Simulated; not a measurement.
# Li2Al2F8O4, r2SCAN: a self-consistent calculation at fixed positions

Program: an electronic-structure code (development build), plane waves with its own PAW datasets. The cell is a known structure type with other elements put in, at an estimated volume. It was generated, and needn't be a real material.

## Input

Lengths are in Å, energies in eV and positions fractional. Keys for the starting density, mixing and convergence are left out.

```yaml
crystal:
  lattice:
    - [4.651137, 0.0, 0.0]
    - [-2.200317, 6.022432, 0.0]
    - [-0.556621, -1.552397, 6.359611]
  atoms:
    - { symbol: Li, position: [0.3562, 0.3876, 0.2225] }
    - { symbol: Li, position: [0.6438, 0.6124, 0.7775] }
    - { symbol: Al, position: [0.9945, 0.8281, 0.3384] }
    - { symbol: Al, position: [0.0055, 0.1719, 0.6616] }
    - { symbol: F, position: [0.2315, 0.6851, 0.2942] }
    - { symbol: F, position: [0.7685, 0.3149, 0.7058] }
    - { symbol: F, position: [0.1998, 0.0205, 0.208] }
    - { symbol: F, position: [0.8002, 0.9795, 0.792] }
    - { symbol: F, position: [0.7342, 0.6746, 0.1146] }
    - { symbol: F, position: [0.2658, 0.3254, 0.8854] }
    - { symbol: F, position: [0.2343, 0.3701, 0.5394] }
    - { symbol: F, position: [0.7657, 0.6299, 0.4606] }
    - { symbol: O, position: [0.7835, 0.2524, 0.1499] }
    - { symbol: O, position: [0.2165, 0.7476, 0.8501] }
    - { symbol: O, position: [0.2202, 0.9948, 0.5884] }
    - { symbol: O, position: [0.7798, 0.0052, 0.4116] }
kpoints:
  mp_grid: { grid: [4, 3, 3], shift: [0.5, 0.5, 0.5] }
magnetization:
  spin_polarized: false
scf:
  occupations: { method: fermi_dirac }
  lower_state_search: "off"
hamiltonian:
  pseudopotentials: { kind: paw }
  xc: r2scan
basis:
  ecutwfc: 500
```

## Result

- Free energy: -10233.2720 eV per cell, -639.5795 eV per atom (its zero depends on the PAW datasets)
- Energy extrapolated to zero smearing: -10232.9373 eV per cell
- Valence electrons: 92
- k-points at the start of the run: 18
- Spin: not polarised

Electrons near each atom are the smooth valence density's integral over a sphere (radii in Å: Li 1.40, Al 1.40, F 0.96, O 0.95). The spheres may overlap, only waves up to 11 Å⁻¹ are summed, and the values aren't ionic charges.

| Atom | Electrons |
|---|---|
| Li 1 | 2.68 |
| Li 2 | 2.68 |
| Al 3 | 6.45 |
| Al 4 | 6.45 |
| F 5 | 6.73 |
| F 6 | 6.73 |
| F 7 | 6.70 |
| F 8 | 6.70 |
| F 9 | 6.75 |
| F 10 | 6.75 |
| F 11 | 6.73 |
| F 12 | 6.73 |
| O 13 | 5.03 |
| O 14 | 5.03 |
| O 15 | 5.50 |
| O 16 | 5.50 |

Long-wave Fourier components of the smooth valence density, as its integral over the cell times exp(-iG·r), in electrons:

| h k l | d, Å | Re | Im |
|---|---|---|---|
| 0 0 1 | 6.360 | -7.22 | 0.00 |
| 0 1 0 | 5.851 | 1.61 | 0.00 |
| 0 1 -1 | 4.927 | -11.9 | 0.00 |
| 1 0 0 | 4.310 | 9.00 | 0.00 |
| 1 -1 0 | 4.308 | 10.4 | 0.00 |
| 1 0 -1 | 3.874 | -1.14 | 0.00 |
| 0 1 1 | 3.872 | 8.36 | 0.00 |
| 1 -1 1 | 3.585 | -7.15 | 0.00 |
| 1 -1 -1 | 3.549 | 4.84 | 0.00 |
| 1 0 1 | 3.324 | -5.15 | 0.00 |
| 0 0 2 | 3.180 | -10.5 | 0.00 |
| 0 1 -2 | 3.122 | 2.96 | 0.00 |
| 1 1 0 | 2.985 | 3.90 | 0.00 |
| 1 1 -1 | 2.985 | 5.71 | 0.00 |

This state isn't known to be the ground state.
